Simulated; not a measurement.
# DyAu2NBrH4, r2SCAN +U: a self-consistent calculation at fixed positions

Program: an electronic-structure code (development build), plane waves with its own PAW datasets. The cell is a stack of two films. It was generated, and needn't be a real material.

## Input

Lengths are in Å, energies in eV and positions fractional. Keys for the starting density, mixing and convergence are left out.

```yaml
crystal:
  lattice:
    - [3.952442, 0.122295, -0.024748]
    - [0.122295, 3.786461, -0.06274]
    - [-0.0582, -0.147542, 9.275619]
  atoms:
    - { symbol: Dy, position: [0.281884, 0.523543, 0.227876] }
    - { symbol: Au, position: [0.781905, 0.027491, 0.382627] }
    - { symbol: Au, position: [0.781949, 0.01612, 0.073046] }
    - { symbol: "N", position: [0.737268, 0.18741, 0.836497] }
    - { symbol: Br, position: [0.236411, 0.691853, 0.595562] }
    - { symbol: H, position: [0.881231, 0.351233, 0.906244] }
    - { symbol: H, position: [0.583406, 0.042015, 0.904729] }
    - { symbol: H, position: [0.594154, 0.341418, 0.764735] }
    - { symbol: H, position: [0.879254, 0.043301, 0.762844] }
kpoints:
  mp_grid: { grid: [5, 5, 2], shift: [0.0, 0.0, 0.5] }
magnetization:
  spin_polarized: false
scf:
  occupations: { method: fermi_dirac }
hamiltonian:
  pseudopotentials: { kind: paw }
  xc: r2scan
  hubbard:
    projectors: all-electron-ortho-atomic
    sites: [{ species: Dy, l: f, u_eff: 2.67 }]
basis:
  ecutwfc: 500
```

## Result

- Free energy: -40182.9485 eV per cell, -4464.7721 eV per atom (its zero depends on the PAW datasets)
- Energy extrapolated to zero smearing: -40182.8855 eV per cell
- Valence electrons: 74
- k-points at the start of the run: 25
- Spin: not polarised

Electrons near each atom are the smooth valence density's integral over a sphere (radii in Å: Dy 1.40, Au 1.40, N 1.02, Br 1.40, H 0.66). The spheres may overlap, only waves up to 11 Å⁻¹ are summed, and the values aren't ionic charges.

| Atom | Electrons |
|---|---|
| Dy 1 | 17.83 |
| Au 2 | 17.84 |
| Au 3 | 18.05 |
| N 4 | 5.65 |
| Br 5 | 6.07 |
| H 6 | 0.87 |
| H 7 | 0.92 |
| H 8 | 0.91 |
| H 9 | 0.95 |

Eigenvalues of the Hubbard occupation matrices (for one spin):

- Dy 1 4f: 0.01 0.01 0.83 0.99 1.00 1.00 1.00

Long-wave Fourier components of the smooth valence density, as its integral over the cell times exp(-iG·r), in electrons:

| h k l | d, Å | Re | Im |
|---|---|---|---|
| 0 0 1 | 9.271 | 4.22 | -28.1 |
| 0 0 2 | 4.636 | -5.65 | -0.64 |
| 1 0 0 | 3.946 | 2.58 | 14.8 |
| 0 1 0 | 3.779 | 13.8 | -2.87 |
| 1 0 -1 | 3.646 | 0.72 | 6.46 |
| 1 0 1 | 3.617 | -1.67 | 5.60 |
| 0 1 -1 | 3.539 | 0.44 | -4.26 |
| 0 1 1 | 3.461 | 4.31 | -4.47 |
| 0 0 3 | 3.091 | 1.17 | -6.37 |
| 1 0 -2 | 3.021 | 16.6 | 16.4 |
| 1 0 2 | 2.989 | -7.88 | 17.4 |
| 0 1 -2 | 2.976 | 11.4 | -7.83 |
| 0 1 2 | 2.885 | 25.7 | 7.88 |
| 1 1 0 | 2.820 | 17.3 | 35.2 |

This state isn't known to be the ground state.
